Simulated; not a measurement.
# LiBiF6, r2SCAN: a self-consistent calculation at fixed positions

Program: an electronic-structure code (development build), plane waves with its own PAW datasets. The cell matches entry 1527496 of the Crystallography Open Database, at 1.019 times its volume per atom.

## Input

Lengths are in Å, energies in eV and positions fractional. Keys for the starting density, mixing and convergence are left out.

```yaml
crystal:
  lattice:
    - [5.213887, 0.0, 0.0]
    - [-2.606943, 4.515361, 0.0]
    - [0.0, -3.010237, 4.692931]
  atoms:
    - { symbol: Li, position: [0.5, 0.0, 0.5] }
    - { symbol: Bi, position: [0.0, 0.0, 0.0] }
    - { symbol: F, position: [0.399, 0.214, 0.24] }
    - { symbol: F, position: [0.026, 0.425, 0.24] }
    - { symbol: F, position: [0.815, 0.841, 0.24] }
    - { symbol: F, position: [0.601, 0.786, 0.76] }
    - { symbol: F, position: [0.974, 0.575, 0.76] }
    - { symbol: F, position: [0.185, 0.159, 0.76] }
kpoints:
  mp_grid: { grid: [4, 5, 4], shift: [0.0, 0.5, 0.5] }
magnetization:
  spin_polarized: false
scf:
  occupations: { method: fermi_dirac }
  lower_state_search: "off"
hamiltonian:
  pseudopotentials: { kind: paw }
  xc: r2scan
basis:
  ecutwfc: 500
```

## Result

- Free energy: -17474.6024 eV per cell, -2184.3253 eV per atom (its zero depends on the PAW datasets)
- Energy extrapolated to zero smearing: -17474.6024 eV per cell
- Valence electrons: 60
- k-points at the start of the run: 40
- Spin: not polarised

Electrons near each atom are the smooth valence density's integral over a sphere (radii in Å: Li 1.40, Bi 1.40, F 0.96). The spheres may overlap, only waves up to 11 Å⁻¹ are summed, and the values aren't ionic charges.

| Atom | Electrons |
|---|---|
| Li 1 | 2.28 |
| Bi 2 | 14.01 |
| F 3 | 6.78 |
| F 4 | 6.78 |
| F 5 | 6.78 |
| F 6 | 6.78 |
| F 7 | 6.78 |
| F 8 | 6.78 |

Long-wave Fourier components of the smooth valence density, as its integral over the cell times exp(-iG·r), in electrons:

| h k l | d, Å | Re | Im |
|---|---|---|---|
| 0 0 1 | 4.693 | 11.0 | 0.00 |
| 0 1 -1 | 4.300 | 15.4 | 0.00 |
| 1 -1 0 | 4.300 | 15.4 | 0.00 |
| 1 0 0 | 4.300 | 15.4 | 0.00 |
| 0 1 0 | 3.801 | 9.79 | 0.00 |
| 1 0 -1 | 3.801 | 9.79 | 0.00 |
| 1 -1 1 | 3.801 | 9.79 | 0.00 |
| 1 -1 -1 | 2.776 | 10.9 | 0.00 |
| 0 1 -2 | 2.776 | 10.9 | 0.00 |
| 1 0 1 | 2.776 | 10.9 | 0.00 |
| 1 -2 1 | 2.607 | -4.97 | 0.00 |
| 1 1 -1 | 2.607 | -4.97 | 0.00 |
| 2 -1 0 | 2.607 | -4.97 | 0.00 |
| 0 1 1 | 2.389 | -1.35 | 0.00 |

This state isn't known to be the ground state.
